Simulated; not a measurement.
# Au4Se8Na4, r2SCAN: a self-consistent calculation at fixed positions

Program: an electronic-structure code (development build), plane waves with its own PAW datasets. The cell is strained, with displaced atoms. It was generated, and needn't be a real material.

## Input

Lengths are in Å, energies in eV and positions fractional. Keys for the starting density, mixing and convergence are left out.

```yaml
crystal:
  lattice:
    - [7.141618, 0.017156, -0.00435]
    - [0.020549, 8.55505, 0.002794]
    - [-1.808453, -0.00217, 6.605054]
  atoms:
    - { symbol: Au, position: [0.206405, 0.651037, 0.990191] }
    - { symbol: Au, position: [0.815696, 0.139976, 0.499397] }
    - { symbol: Au, position: [0.746262, 0.382745, 0.010982] }
    - { symbol: Au, position: [0.18314, 0.901508, 0.494886] }
    - { symbol: Se, position: [0.433424, 0.803853, 0.273686] }
    - { symbol: Se, position: [0.560128, 0.348907, 0.246369] }
    - { symbol: Se, position: [0.565022, 0.182364, 0.760879] }
    - { symbol: Se, position: [0.412895, 0.672341, 0.73323] }
    - { symbol: Na, position: [0.312058, 0.367128, 0.506343] }
    - { symbol: Na, position: [0.731884, 0.844506, 0.014361] }
    - { symbol: Na, position: [0.720035, 0.634923, 0.503468] }
    - { symbol: Na, position: [0.204481, 0.10643, 0.940682] }
    - { symbol: Se, position: [0.968501, 0.5644, 0.204291] }
    - { symbol: Se, position: [0.02637, 0.095333, 0.30619] }
    - { symbol: Se, position: [0.010489, 0.398897, 0.786856] }
    - { symbol: Se, position: [0.975897, 0.925305, 0.707635] }
kpoints:
  mp_grid: { grid: [3, 2, 3], shift: [0.0, 0.5, 0.5] }
magnetization:
  spin_polarized: false
scf:
  occupations: { method: fermi_dirac }
  lower_state_search: "off"
hamiltonian:
  pseudopotentials: { kind: paw }
  xc: r2scan
basis:
  ecutwfc: 500
```

## Result

- Free energy: -102439.7384 eV per cell, -6402.4836 eV per atom (its zero depends on the PAW datasets)
- Energy extrapolated to zero smearing: -102439.7238 eV per cell
- Valence electrons: 240
- k-points at the start of the run: 9
- Spin: not polarised

Electrons near each atom are the smooth valence density's integral over a sphere (radii in Å: Au 1.40, Se 1.40, Na 1.40). The spheres may overlap, only waves up to 11 Å⁻¹ are summed, and the values aren't ionic charges.

| Atom | Electrons |
|---|---|
| Au 1 | 17.79 |
| Au 2 | 17.92 |
| Au 3 | 17.99 |
| Au 4 | 18.05 |
| Se 5 | 14.94 |
| Se 6 | 15.03 |
| Se 7 | 14.97 |
| Se 8 | 14.93 |
| Na 9 | 8.29 |
| Na 10 | 8.19 |
| Na 11 | 8.28 |
| Na 12 | 8.31 |
| Se 13 | 15.07 |
| Se 14 | 15.48 |
| Se 15 | 14.87 |
| Se 16 | 15.25 |

Long-wave Fourier components of the smooth valence density, as the integral over the cell of the density times exp(-iG·r), in electrons:

| h k l | d, Å | Re | Im |
|---|---|---|---|
| 0 1 0 | 8.555 | -2.44 | -2.21 |
| 1 0 0 | 6.887 | 19.6 | 0.76 |
| 0 0 1 | 6.604 | -4.42 | 2.68 |
| 1 0 -1 | 5.558 | -8.63 | 1.18 |
| 1 1 0 | 5.377 | 53.0 | -11.3 |
| 1 -1 0 | 5.352 | -23.2 | -5.06 |
| 0 1 1 | 5.229 | -33.6 | 10.2 |
| 0 1 -1 | 5.226 | -39.9 | -3.12 |
| 1 1 -1 | 4.668 | -4.82 | 3.83 |
| 1 -1 -1 | 4.654 | -15.2 | -6.36 |
| 0 2 0 | 4.277 | -8.92 | 1.06 |
| 1 0 1 | 4.239 | 3.19 | 5.81 |
| 1 1 1 | 3.803 | -37.6 | 4.67 |
| 1 -1 1 | 3.793 | -38.8 | -7.92 |

This state isn't known to be the ground state.
